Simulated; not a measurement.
# Cd2Cl8PdRb2, r2SCAN: a self-consistent calculation at fixed positions

Program: an electronic-structure code (development build), plane waves with its own PAW datasets. The cell is a crystal's, with a point defect. It was generated, and needn't be a real material.

## Input

Lengths are in Å, energies in eV and positions fractional. Keys for the starting density, mixing and convergence are left out.

```yaml
crystal:
  lattice:
    - [5.872589, 3.545994, 0.025055]
    - [5.74507, -3.331899, -0.027749]
    - [3.40889, -0.0088, -9.144351]
  atoms:
    - { symbol: Cd, position: [0.15029, 0.118194, 0.609678] }
    - { symbol: Cd, position: [0.865817, 0.859594, 0.395356] }
    - { symbol: Cl, position: [0.922189, 0.894791, 0.696246] }
    - { symbol: Cl, position: [0.090908, 0.083356, 0.305159] }
    - { symbol: Cl, position: [0.884174, 0.348566, 0.864371] }
    - { symbol: Pd, position: [0.639511, 0.079566, 0.1361] }
    - { symbol: Cl, position: [0.120482, 0.623794, 0.134484] }
    - { symbol: Cl, position: [0.350248, 0.898541, 0.868708] }
    - { symbol: Cl, position: [0.972193, 0.008797, 0.015134] }
    - { symbol: Rb, position: [0.372661, 0.381324, 0.834945] }
    - { symbol: Rb, position: [0.606994, 0.643923, 0.170682] }
    - { symbol: Cl, position: [0.328415, 0.383766, 0.499473] }
    - { symbol: Cl, position: [0.639696, 0.663878, 0.493732] }
kpoints:
  mp_grid: { grid: [3, 3, 2], shift: [0.5, 0.5, 0.0] }
magnetization:
  spin_polarized: false
scf:
  occupations: { method: fermi_dirac, width: 0.1023 }
  lower_state_search: "off"
hamiltonian:
  pseudopotentials: { kind: paw }
  xc: r2scan
basis:
  ecutwfc: 500
```

## Result

- Free energy: -38758.8269 eV per cell, -2981.4482 eV per atom (its zero depends on the PAW datasets)
- Energy extrapolated to zero smearing: -38758.8251 eV per cell
- Valence electrons: 132
- k-points at the start of the run: 10
- Spin: not polarised

Electrons near each atom are the smooth valence density's integral over a sphere (radii in Å: Cd 1.40, Cl 1.28, Pd 1.40, Rb 1.40). The spheres may overlap, only waves up to 11 Å⁻¹ are summed, and the values aren't ionic charges.

| Atom | Electrons |
|---|---|
| Cd 1 | 18.52 |
| Cd 2 | 18.63 |
| Cl 3 | 6.19 |
| Cl 4 | 6.20 |
| Cl 5 | 6.21 |
| Pd 6 | 17.38 |
| Cl 7 | 6.19 |
| Cl 8 | 6.26 |
| Cl 9 | 6.43 |
| Rb 10 | 7.46 |
| Rb 11 | 7.47 |
| Cl 12 | 6.20 |
| Cl 13 | 6.25 |

Long-wave Fourier components of the smooth valence density, as its integral over the cell times exp(-iG·r), in electrons:

| h k l | d, Å | Re | Im |
|---|---|---|---|
| 0 0 1 | 9.143 | -8.36 | -8.54 |
| 1 0 0 | 5.919 | 15.9 | 5.52 |
| 0 1 0 | 5.709 | 33.7 | -0.72 |
| 1 1 1 | 5.617 | 33.3 | 9.36 |
| 1 1 0 | 5.439 | 0.19 | 10.5 |
| 1 0 1 | 5.426 | 9.54 | 11.4 |
| 0 1 1 | 5.336 | 10.3 | -12.1 |
| 1 0 -1 | 4.610 | -41.0 | 1.60 |
| 0 0 2 | 4.571 | 4.40 | -9.76 |
| 0 1 -1 | 4.464 | -21.3 | 0.53 |
| 1 1 2 | 4.322 | -8.02 | 2.59 |
| 1 1 -1 | 4.088 | -14.6 | 3.76 |
| 1 0 2 | 3.974 | -4.22 | 5.89 |
| 0 1 2 | 3.969 | -14.8 | -9.37 |

This state isn't known to be the ground state.
